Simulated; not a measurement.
# Bi2O2I2, PBE: a self-consistent calculation at fixed positions

Program: an electronic-structure code (development build), plane waves with its own PAW datasets. The cell is a known structure type with other elements put in, then strained and with its atoms displaced. It was generated, and needn't be a real material.

## Input

Lengths are in Å, energies in eV and positions fractional. Keys for the starting density, mixing and convergence are left out.

```yaml
crystal:
  lattice:
    - [4.231813, 0.022967, 0.010225]
    - [0.022967, 4.151084, -0.027]
    - [0.021155, -0.05586, 8.611697]
  atoms:
    - { symbol: Bi, position: [0.007201, 0.51194, 0.144018] }
    - { symbol: Bi, position: [0.479911, 0.970568, 0.835918] }
    - { symbol: O, position: [0.972117, 0.997768, 0.012723] }
    - { symbol: O, position: [0.480193, 0.506418, 0.008233] }
    - { symbol: I, position: [0.990636, 0.510594, 0.65998] }
    - { symbol: I, position: [0.472426, 0.030448, 0.341579] }
kpoints:
  mp_grid: { grid: [4, 4, 2], shift: [0.0, 0.0, 0.5] }
magnetization:
  spin_polarized: false
scf:
  occupations: { method: fermi_dirac, width: 0.0553 }
  lower_state_search: "off"
hamiltonian:
  pseudopotentials: { kind: paw }
  xc: pbe
basis:
  ecutwfc: 420
```

## Result

- Free energy: -40953.8216 eV per cell, -6825.6369 eV per atom (its zero depends on the PAW datasets)
- Energy extrapolated to zero smearing: -40953.8216 eV per cell
- Valence electrons: 76
- k-points at the start of the run: 16
- Spin: not polarised

Electrons near each atom are the smooth valence density's integral over a sphere (radii in Å: Bi 1.40, O 0.95, I 1.40). The spheres may overlap, only waves up to 11 Å⁻¹ are summed, and the values aren't ionic charges.

| Atom | Electrons |
|---|---|
| Bi 1 | 12.54 |
| Bi 2 | 12.45 |
| O 3 | 5.53 |
| O 4 | 5.53 |
| I 5 | 15.08 |
| I 6 | 15.10 |

Long-wave Fourier components of the smooth valence density, as its integral over the cell times exp(-iG·r), in electrons:

| h k l | d, Å | Re | Im |
|---|---|---|---|
| 0 0 1 | 8.611 | 9.89 | 0.21 |
| 0 0 2 | 4.306 | -7.73 | -2.15 |
| 1 0 0 | 4.232 | 0.17 | -2.96 |
| 0 1 0 | 4.151 | -0.29 | 1.35 |
| 1 0 1 | 3.805 | -0.58 | 4.44 |
| 1 0 -1 | 3.790 | 2.62 | -4.17 |
| 0 1 -1 | 3.758 | 2.44 | 7.03 |
| 0 1 1 | 3.720 | -4.55 | -2.21 |
| 1 0 2 | 3.026 | 4.25 | -31.9 |
| 1 0 -2 | 3.010 | -1.28 | 34.2 |
| 0 1 -2 | 3.008 | -3.25 | -32.4 |
| 1 1 0 | 2.980 | -26.3 | 0.04 |
| 0 1 2 | 2.969 | 0.21 | 31.9 |
| 1 -1 0 | 2.947 | -25.7 | -3.15 |

This state isn't known to be the ground state.
